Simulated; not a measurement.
# Cl4Se4Nb2, BLYP: a self-consistent calculation at fixed positions

Program: an electronic-structure code (development build), plane waves with its own PAW datasets. The cell is disordered. It was generated, and needn't be a real material.

## Input

Lengths are in Å, energies in eV and positions fractional. Keys for the starting density, mixing and convergence are left out.

```yaml
crystal:
  lattice:
    - [6.323108, -0.676769, 0.677932]
    - [-0.109861, 6.91088, -0.944095]
    - [-1.02113, -0.308832, 5.398132]
  atoms:
    - { symbol: Cl, position: [0.713673, 0.085179, 0.878356] }
    - { symbol: Cl, position: [0.863169, 0.850656, 0.511576] }
    - { symbol: Se, position: [0.383832, 0.983073, 0.51205] }
    - { symbol: Se, position: [0.108629, 0.13063, 0.124935] }
    - { symbol: Cl, position: [0.393766, 0.876503, 0.017501] }
    - { symbol: Cl, position: [0.424488, 0.434384, 0.112241] }
    - { symbol: Se, position: [0.068843, 0.226589, 0.644544] }
    - { symbol: Se, position: [0.205808, 0.621071, 0.611163] }
    - { symbol: Nb, position: [0.609222, 0.41654, 0.619072] }
    - { symbol: Nb, position: [0.995519, 0.569446, 0.086393] }
kpoints:
  mp_grid: { grid: [3, 3, 4], shift: [0.0, 0.5, 0.5] }
magnetization:
  spin_polarized: false
scf:
  occupations: { method: fermi_dirac }
  lower_state_search: "off"
hamiltonian:
  pseudopotentials: { kind: paw }
  xc: blyp
basis:
  ecutwfc: 420
```

## Result

- Free energy: -35383.1510 eV per cell, -3538.3151 eV per atom (its zero depends on the PAW datasets)
- Energy extrapolated to zero smearing: -35382.9631 eV per cell
- Valence electrons: 118
- k-points at the start of the run: 18
- Spin: not polarised

Electrons near each atom are the smooth valence density's integral over a sphere (radii in Å: Cl 1.28, Se 1.40, Nb 1.40). The spheres may overlap, only waves up to 11 Å⁻¹ are summed, and the values aren't ionic charges.

| Atom | Electrons |
|---|---|
| Cl 1 | 6.16 |
| Cl 2 | 6.16 |
| Se 3 | 14.75 |
| Se 4 | 14.72 |
| Cl 5 | 6.17 |
| Cl 6 | 6.14 |
| Se 7 | 14.74 |
| Se 8 | 14.82 |
| Nb 9 | 10.79 |
| Nb 10 | 10.81 |

Long-wave Fourier components of the smooth valence density, as its integral over the cell times exp(-iG·r), in electrons:

| h k l | d, Å | Re | Im |
|---|---|---|---|
| 0 1 0 | 6.776 | 4.07 | -10.7 |
| 1 0 0 | 6.304 | 12.5 | -27.5 |
| 0 0 1 | 5.379 | -13.7 | 12.8 |
| 1 -1 0 | 5.009 | -5.50 | 3.17 |
| 0 1 -1 | 4.689 | -5.12 | 0.78 |
| 1 0 -1 | 4.313 | 10.3 | 9.58 |
| 1 1 0 | 4.302 | -2.02 | -12.8 |
| 1 0 1 | 3.902 | 6.21 | 4.15 |
| 0 1 1 | 3.858 | 1.24 | -9.56 |
| 1 -1 1 | 3.792 | -2.58 | -6.26 |
| 1 1 -1 | 3.733 | 2.39 | -8.33 |
| 1 -1 -1 | 3.551 | 15.0 | 12.0 |
| 0 2 0 | 3.388 | 12.2 | -16.0 |
| 1 -2 0 | 3.193 | -2.59 | 28.1 |

This state isn't known to be the ground state.
